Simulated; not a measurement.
# Na2O3Rh2, a composed functional: a self-consistent calculation at fixed positions

Program: an electronic-structure code (development build), plane waves with its own PAW datasets. The cell is a crystal's, with a point defect. It was generated, and needn't be a real material.

## Input

Lengths are in Å, energies in eV and positions fractional. Keys for the starting density, mixing and convergence are left out.

```yaml
crystal:
  lattice:
    - [4.723257, 2.725383, 0.1095]
    - [-1.602347, 2.773755, 0.005845]
    - [0.100577, -1.77982, 5.178936]
  atoms:
    - { symbol: Na, position: [0.961999, 0.025549, 0.086223] }
    - { symbol: Na, position: [0.519062, 0.439082, 0.036714] }
    - { symbol: O, position: [0.143106, 0.418008, 0.757052] }
    - { symbol: O, position: [0.6033, 0.737151, 0.689536] }
    - { symbol: O, position: [0.859223, 0.784247, 0.32321] }
    - { symbol: Rh, position: [0.210543, 0.666926, 0.479] }
    - { symbol: Rh, position: [0.751043, 0.378651, 0.507206] }
kpoints:
  mp_grid: { grid: [4, 6, 4], shift: [0.5, 0.0, 0.5] }
magnetization:
  spin_polarized: false
scf:
  occupations: { method: fermi_dirac }
  lower_state_search: "off"
hamiltonian:
  pseudopotentials: { kind: paw }
  xc:
    exchange: { pbe: { weight: 1.0, kappa: 0.903, mu: 0.1337 } }
    correlation: pbesol
basis:
  ecutwfc: 420
```

## Result

- Free energy: -17328.8727 eV per cell, -2475.5532 eV per atom (its zero depends on the PAW datasets)
- Energy extrapolated to zero smearing: -17328.7825 eV per cell
- Valence electrons: 70
- k-points at the start of the run: 48
- Spin: not polarised

Electrons near each atom are the smooth valence density's integral over a sphere (radii in Å: Na 1.40, O 0.95, Rh 1.40). The spheres may overlap, only waves up to 11 Å⁻¹ are summed, and the values aren't ionic charges.

| Atom | Electrons |
|---|---|
| Na 1 | 8.96 |
| Na 2 | 8.43 |
| O 3 | 5.51 |
| O 4 | 5.93 |
| O 5 | 5.76 |
| Rh 6 | 16.20 |
| Rh 7 | 17.52 |

Long-wave Fourier components of the smooth valence density, as its integral over the cell times exp(-iG·r), in electrons:

| h k l | d, Å | Re | Im |
|---|---|---|---|
| 1 0 0 | 5.406 | 6.06 | 6.35 |
| 0 0 1 | 5.197 | -18.2 | -1.56 |
| 1 0 -1 | 4.024 | -7.55 | 4.68 |
| 1 0 1 | 3.519 | -0.20 | -6.60 |
| 0 1 0 | 3.064 | -16.2 | 4.86 |
| 0 1 -1 | 3.058 | 9.85 | -2.13 |
| 1 -1 0 | 2.712 | 1.17 | 0.23 |
| 1 1 -1 | 2.708 | -6.78 | 11.2 |
| 2 0 0 | 2.703 | -7.01 | -7.02 |
| 1 1 0 | 2.622 | 17.0 | 3.18 |
| 1 -1 1 | 2.618 | 16.1 | -1.44 |
| 0 0 2 | 2.599 | 17.2 | -5.73 |
| 2 0 -1 | 2.541 | 16.3 | 7.42 |
| 1 0 -2 | 2.474 | -6.30 | -0.83 |

This state isn't known to be the ground state.
